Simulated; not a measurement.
# Si2Cr3Cl2O4, a composed functional: a self-consistent calculation at fixed positions

Program: an electronic-structure code (development build), plane waves with its own PAW datasets. The cell is a known structure type with other elements put in, at an estimated volume. It was generated, and needn't be a real material.

## Input

Lengths are in Å, energies in eV and positions fractional. Keys for the starting density, mixing and convergence are left out.

```yaml
crystal:
  lattice:
    - [0.0, 5.08118856, 0.0]
    - [5.08118856, 0.0, 0.0]
    - [2.54059428, 2.54059428, -5.85657618]
  atoms:
    - { symbol: Si, position: [0.362, 0.362, 0.276] }
    - { symbol: Si, position: [0.638, 0.638, 0.724] }
    - { symbol: Cr, position: [0.5, 0.0, 0.0] }
    - { symbol: Cr, position: [0.0, 0.5, 0.0] }
    - { symbol: Cr, position: [0.0, 0.0, 0.0] }
    - { symbol: Cl, position: [0.75, 0.25, 0.5] }
    - { symbol: Cl, position: [0.25, 0.75, 0.5] }
    - { symbol: O, position: [0.25, 0.25, 0.0] }
    - { symbol: O, position: [0.25, 0.75, 0.0] }
    - { symbol: O, position: [0.75, 0.75, 0.0] }
    - { symbol: O, position: [0.75, 0.25, 0.0] }
kpoints:
  mp_grid: { grid: [4, 4, 3], shift: [0.0, 0.0, 0.0] }
magnetization:
  spin_polarized: false
scf:
  occupations: { method: fermi_dirac }
  lower_state_search: "off"
hamiltonian:
  pseudopotentials: { kind: paw }
  xc: { exchange: slater, correlation: pbe }
basis:
  ecutwfc: 420
```

## Result

- Free energy: -15320.7954 eV per cell, -1392.7996 eV per atom (its zero depends on the PAW datasets)
- Energy extrapolated to zero smearing: -15320.6097 eV per cell
- Valence electrons: 88
- k-points at the start of the run: 17
- Spin: not polarised

Electrons near each atom are the smooth valence density's integral over a sphere (radii in Å: Si 1.40, Cr 1.40, Cl 1.28, O 0.95). The spheres may overlap, only waves up to 11 Å⁻¹ are summed, and the values aren't ionic charges.

| Atom | Electrons |
|---|---|
| Si 1 | 2.71 |
| Si 2 | 2.71 |
| Cr 3 | 15.36 |
| Cr 4 | 15.36 |
| Cr 5 | 15.41 |
| Cl 6 | 6.06 |
| Cl 7 | 6.06 |
| O 8 | 5.85 |
| O 9 | 5.85 |
| O 10 | 5.85 |
| O 11 | 5.85 |

Long-wave Fourier components of the smooth valence density, as its integral over the cell times exp(-iG·r), in electrons:

| h k l | d, Å | Re | Im |
|---|---|---|---|
| 0 0 1 | 5.857 | 46.5 | 0.00 |
| 0 1 0 | 4.662 | 8.79 | 0.00 |
| 0 1 1 | 4.662 | 8.79 | 0.00 |
| 1 0 0 | 4.662 | 8.79 | 0.00 |
| 1 0 1 | 4.662 | 8.79 | 0.00 |
| 1 1 1 | 3.593 | -16.0 | 0.00 |
| 1 -1 0 | 3.593 | -16.0 | 0.00 |
| 0 1 2 | 3.096 | 11.2 | 0.00 |
| 0 1 -1 | 3.096 | 11.2 | 0.00 |
| 1 0 2 | 3.096 | 11.2 | 0.00 |
| 1 0 -1 | 3.096 | 11.2 | 0.00 |
| 1 1 0 | 3.062 | -2.74 | 0.00 |
| 1 1 2 | 3.062 | -2.74 | 0.00 |
| 1 -1 1 | 3.062 | -2.74 | 0.00 |

This state isn't known to be the ground state.
